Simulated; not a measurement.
# F2S2La2, a composed functional: a self-consistent calculation at fixed positions

Program: an electronic-structure code (development build), plane waves with its own PAW datasets. The cell is a crystal's, with a point defect. It was generated, and needn't be a real material. It carries a charge of +2 e.

## Input

Lengths are in Å, energies in eV and positions fractional. Keys for the starting density, mixing and convergence are left out.

```yaml
crystal:
  lattice:
    - [4.069403, -0.082146, -0.028614]
    - [-0.082146, 3.972565, 0.150461]
    - [-0.049367, 0.259583, 7.046279]
  atoms:
    - { symbol: F, position: [0.755271, 0.241993, 0.993489] }
    - { symbol: S, position: [0.24188, 0.772415, 0.995862] }
    - { symbol: La, position: [0.222486, 0.236571, 0.227163] }
    - { symbol: La, position: [0.752305, 0.745978, 0.755088] }
    - { symbol: S, position: [0.254016, 0.251422, 0.642961] }
    - { symbol: F, position: [0.744484, 0.769153, 0.352956] }
kpoints:
  mp_grid: { grid: [3, 3, 2], shift: [0, 0, 0] }
magnetization:
  spin_polarized: false
scf:
  occupations: { method: fermi_dirac }
hamiltonian:
  pseudopotentials: { kind: paw }
  xc:
    exchange: hjs_pbesol
    correlation: pbesol
    exx: { coeff: 0.189, omega: 0.262 }
total_charge: 2
basis:
  ecutwfc: 420
```

## Result

The hybrid ran on the mesh above. Its free energy and density were then corrected to a 5×5×3 mesh, by adding the change that a PBEsol run showed between the two meshes.

- Free energy: -15775.2504 eV per cell, -2629.2084 eV per atom (its zero depends on the PAW datasets)
- Valence electrons: 46
- k-points at the start of the run: 10
- Spin: not polarised

Electrons near each atom are the smooth valence density's integral over a sphere (radii in Å: F 0.96, S 1.32, La 1.40). The spheres may overlap, only waves up to 11 Å⁻¹ are summed, and the values aren't ionic charges.

| Atom | Electrons |
|---|---|
| F 1 | 6.67 |
| S 2 | 5.36 |
| La 3 | 7.98 |
| La 4 | 8.06 |
| S 5 | 5.03 |
| F 6 | 6.60 |

Long-wave Fourier components of the smooth valence density, as the integral over the cell of the density times exp(-iG·r), in electrons:

| h k l | d, Å | Re | Im |
|---|---|---|---|
| 0 0 1 | 7.031 | 6.16 | -0.82 |
| 1 0 0 | 4.067 | 1.21 | 5.00 |
| 0 1 0 | 3.962 | 1.91 | 0.19 |
| 0 1 1 | 3.567 | -2.31 | -5.86 |
| 1 0 -1 | 3.538 | 3.52 | 1.14 |
| 0 0 2 | 3.515 | -2.98 | 2.02 |
| 1 0 1 | 3.502 | -2.08 | -0.17 |
| 0 1 -1 | 3.347 | 2.44 | -3.63 |
| 1 -1 0 | 2.896 | 7.48 | 0.95 |
| 1 1 0 | 2.783 | -6.76 | -0.52 |
| 1 -1 -1 | 2.739 | -12.2 | 2.38 |
| 0 1 2 | 2.732 | -7.66 | -3.67 |
| 1 0 -2 | 2.675 | 8.15 | 2.19 |
| 1 0 2 | 2.644 | -8.48 | 1.75 |

This state isn't known to be the ground state.
